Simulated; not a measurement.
# F6CuSn, a composed functional: a self-consistent calculation at fixed positions

Program: an electronic-structure code (development build), plane waves with its own PAW datasets. The cell is strained, with displaced atoms. It was generated, and needn't be a real material.

## Input

Lengths are in Å, energies in eV and positions fractional. Keys for the starting density, mixing and convergence are left out.

```yaml
crystal:
  lattice:
    - [2.592101, 4.634088, -0.080281]
    - [-2.637583, 4.660347, -0.046549]
    - [-2.652713, 1.496443, 4.59297]
  atoms:
    - { symbol: F, position: [0.418579, 0.574336, 0.257909] }
    - { symbol: F, position: [0.038803, 0.198568, 0.242096] }
    - { symbol: F, position: [0.786574, 0.798883, 0.237888] }
    - { symbol: F, position: [0.586397, 0.446282, 0.730182] }
    - { symbol: F, position: [0.978361, 0.816005, 0.743387] }
    - { symbol: F, position: [0.178939, 0.235098, 0.726142] }
    - { symbol: Cu, position: [0.513974, 0.95242, 0.532091] }
    - { symbol: Sn, position: [0.960568, 0.051006, 0.98207] }
kpoints:
  mp_grid: { grid: [3, 3, 2], shift: [0, 0, 0] }
magnetization:
  spin_polarized: false
scf:
  occupations: { method: fermi_dirac }
hamiltonian:
  pseudopotentials: { kind: paw }
  xc:
    exchange: pbe
    correlation: pbe
    exx: { coeff: 0.19, omega: 0.256 }
basis:
  ecutwfc: 420
```

## Result

The hybrid ran on the mesh above. Its free energy and density were then corrected to a 4×5×4 mesh, by adding the change that a PBE run showed between the two meshes.

- Free energy: -17497.4678 eV per cell, -2187.1835 eV per atom (its zero depends on the PAW datasets)
- Valence electrons: 75
- k-points at the start of the run: 10
- Spin: not polarised

Electrons near each atom are the smooth valence density's integral over a sphere (radii in Å: F 0.96, Cu 1.40, Sn 1.40). The spheres may overlap, only waves up to 11 Å⁻¹ are summed, and the values aren't ionic charges.

| Atom | Electrons |
|---|---|
| F 1 | 6.66 |
| F 2 | 6.67 |
| F 3 | 6.68 |
| F 4 | 6.82 |
| F 5 | 6.63 |
| F 6 | 6.68 |
| Cu 7 | 17.65 |
| Sn 8 | 12.68 |

Long-wave Fourier components of the smooth valence density, as its integral over the cell times exp(-iG·r), in electrons:

| h k l | d, Å | Re | Im |
|---|---|---|---|
| 0 0 1 | 4.596 | -7.32 | 4.27 |
| 1 1 0 | 4.440 | -1.88 | -5.38 |
| 0 1 1 | 4.341 | 0.21 | -3.66 |
| 1 0 0 | 4.278 | -0.78 | 3.75 |
| 1 0 -1 | 3.835 | 22.5 | 2.42 |
| 0 1 0 | 3.817 | 19.4 | 1.94 |
| 1 1 1 | 3.803 | 20.0 | 1.85 |
| 1 1 -1 | 2.806 | 23.2 | 3.53 |
| 0 1 2 | 2.750 | 23.4 | -2.58 |
| 1 0 1 | 2.712 | 23.1 | 0.66 |
| 1 2 1 | 2.677 | 11.0 | 2.21 |
| 2 1 0 | 2.653 | 4.70 | 2.89 |
| 1 -1 -1 | 2.615 | 3.63 | 1.09 |
| 1 0 -2 | 2.383 | -10.1 | -2.90 |

This state isn't known to be the ground state.
